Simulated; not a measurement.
# F6TiAg, a composed functional: a self-consistent calculation at fixed positions

Program: an electronic-structure code (development build), plane waves with its own PAW datasets. The cell matches entry 1509334 of the Crystallography Open Database, at 0.975 times its volume per atom.

## Input

Lengths are in Å, energies in eV and positions fractional. Keys for the starting density, mixing and convergence are left out.

```yaml
crystal:
  lattice:
    - [5.116079, 0.0, 0.0]
    - [-2.439299, 4.498243, 0.0]
    - [-0.124709, -2.97152, 4.776425]
  atoms:
    - { symbol: F, position: [0.5802, 0.4397, 0.7236] }
    - { symbol: F, position: [0.4198, 0.5603, 0.2764] }
    - { symbol: Ti, position: [0.5, 0.0, 0.5] }
    - { symbol: F, position: [0.2685, 0.8775, 0.7277] }
    - { symbol: F, position: [0.7315, 0.1225, 0.2723] }
    - { symbol: F, position: [0.8632, 0.1258, 0.7329] }
    - { symbol: F, position: [0.1368, 0.8742, 0.2671] }
    - { symbol: Ag, position: [0.0, 0.0, 0.0] }
kpoints:
  mp_grid: { grid: [4, 5, 4], shift: [0.0, 0.5, 0.0] }
magnetization:
  spin_polarized: false
scf:
  occupations: { method: fermi_dirac }
  lower_state_search: "off"
hamiltonian:
  pseudopotentials: { kind: paw }
  xc:
    exchange: { pbe: { weight: 1.0, kappa: 0.761, mu: 0.2329 } }
    correlation: { pbe: { weight: 1.0, beta: 0.0793 } }
basis:
  ecutwfc: 420
```

## Result

- Free energy: -14951.7882 eV per cell, -1868.9735 eV per atom (its zero depends on the PAW datasets)
- Energy extrapolated to zero smearing: -14951.7061 eV per cell
- Valence electrons: 73
- k-points at the start of the run: 42
- Spin: not polarised

Electrons near each atom are the smooth valence density's integral over a sphere (radii in Å: F 0.96, Ti 1.40, Ag 1.40). The spheres may overlap, only waves up to 11 Å⁻¹ are summed, and the values aren't ionic charges.

| Atom | Electrons |
|---|---|
| F 1 | 6.72 |
| F 2 | 6.72 |
| Ti 3 | 12.51 |
| F 4 | 6.71 |
| F 5 | 6.71 |
| F 6 | 6.72 |
| F 7 | 6.72 |
| Ag 8 | 17.90 |

Long-wave Fourier components of the smooth valence density, as the integral over the cell of the density times exp(-iG·r), in electrons:

| h k l | d, Å | Re | Im |
|---|---|---|---|
| 0 0 1 | 4.776 | 1.19 | 0.00 |
| 0 1 -1 | 4.285 | 1.25 | 0.00 |
| 1 0 0 | 4.284 | 2.04 | 0.00 |
| 1 -1 0 | 4.216 | 3.58 | 0.00 |
| 0 1 0 | 3.819 | 28.5 | 0.00 |
| 1 0 -1 | 3.819 | 26.6 | 0.00 |
| 1 -1 1 | 3.729 | 27.2 | 0.00 |
| 0 1 -2 | 2.795 | 14.2 | 0.00 |
| 1 0 1 | 2.794 | 17.0 | 0.00 |
| 1 -1 -1 | 2.792 | 14.5 | 0.00 |
| 1 1 -1 | 2.617 | 5.63 | 0.00 |
| 1 -2 1 | 2.558 | 3.51 | 0.00 |
| 2 -1 0 | 2.557 | 2.22 | 0.00 |
| 0 1 1 | 2.423 | 8.04 | 0.00 |

This state isn't known to be the ground state.
